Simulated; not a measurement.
# GeS4SrLi2, a composed functional: a self-consistent calculation at fixed positions

Program: an electronic-structure code (development build), plane waves with its own PAW datasets. The cell is strained, with displaced atoms. It was generated, and needn't be a real material.

## Input

Lengths are in Å, energies in eV and positions fractional. Keys for the starting density, mixing and convergence are left out.

```yaml
crystal:
  lattice:
    - [-3.088434, 3.145409, 3.75721]
    - [3.166242, -3.118767, 3.800395]
    - [3.161972, 3.192305, -3.734723]
  atoms:
    - { symbol: Ge, position: [0.515097, 0.488419, 0.008501] }
    - { symbol: S, position: [0.163726, 0.536445, 0.024603] }
    - { symbol: S, position: [0.449736, 0.437718, 0.625583] }
    - { symbol: S, position: [0.531876, 0.156981, 0.003885] }
    - { symbol: S, position: [0.874554, 0.870497, 0.408429] }
    - { symbol: Sr, position: [0.016065, 0.014262, 0.990647] }
    - { symbol: Li, position: [0.753316, 0.249252, 0.48968] }
    - { symbol: Li, position: [0.239726, 0.712952, 0.467644] }
kpoints:
  mp_grid: { grid: [4, 4, 4], shift: [0.0, 0.5, 0.5] }
magnetization:
  spin_polarized: false
scf:
  occupations: { method: fermi_dirac }
  lower_state_search: "off"
hamiltonian:
  pseudopotentials: { kind: paw }
  xc:
    exchange: { pbe: { weight: 1.0, kappa: 0.801, mu: 0.1084 } }
    correlation: lda
basis:
  ecutwfc: 420
```

## Result

- Free energy: -11794.4287 eV per cell, -1474.3036 eV per atom (its zero depends on the PAW datasets)
- Energy extrapolated to zero smearing: -11794.4287 eV per cell
- Valence electrons: 54
- k-points at the start of the run: 32
- Spin: not polarised

Electrons near each atom are the smooth valence density's integral over a sphere (radii in Å: Ge 1.40, S 1.32, Sr 1.40, Li 1.40). The spheres may overlap, only waves up to 11 Å⁻¹ are summed, and the values aren't ionic charges.

| Atom | Electrons |
|---|---|
| Ge 1 | 14.20 |
| S 2 | 5.59 |
| S 3 | 5.68 |
| S 4 | 5.77 |
| S 5 | 5.48 |
| Sr 6 | 8.06 |
| Li 7 | 2.94 |
| Li 8 | 3.08 |

Long-wave Fourier components of the smooth valence density, as its integral over the cell times exp(-iG·r), in electrons:

| h k l | d, Å | Re | Im |
|---|---|---|---|
| 0 1 0 | 4.900 | -8.21 | -2.73 |
| 1 0 0 | 4.871 | -7.69 | -0.79 |
| 0 1 -1 | 4.839 | -9.11 | -2.78 |
| 1 0 -1 | 4.802 | -8.55 | -0.25 |
| 0 0 1 | 4.529 | 15.6 | -0.91 |
| 1 -1 0 | 4.426 | 15.9 | -1.91 |
| 1 1 -1 | 3.778 | 6.85 | -1.28 |
| 1 -1 1 | 3.168 | 10.1 | -0.65 |
| 1 -1 -1 | 3.163 | 9.33 | -3.01 |
| 1 1 0 | 2.930 | 17.7 | 8.74 |
| 0 2 -1 | 2.887 | 17.4 | -6.69 |
| 1 1 -2 | 2.874 | 15.2 | 6.35 |
| 2 0 -1 | 2.860 | 17.0 | -10.6 |
| 0 1 1 | 2.691 | -3.60 | -4.37 |

This state isn't known to be the ground state.
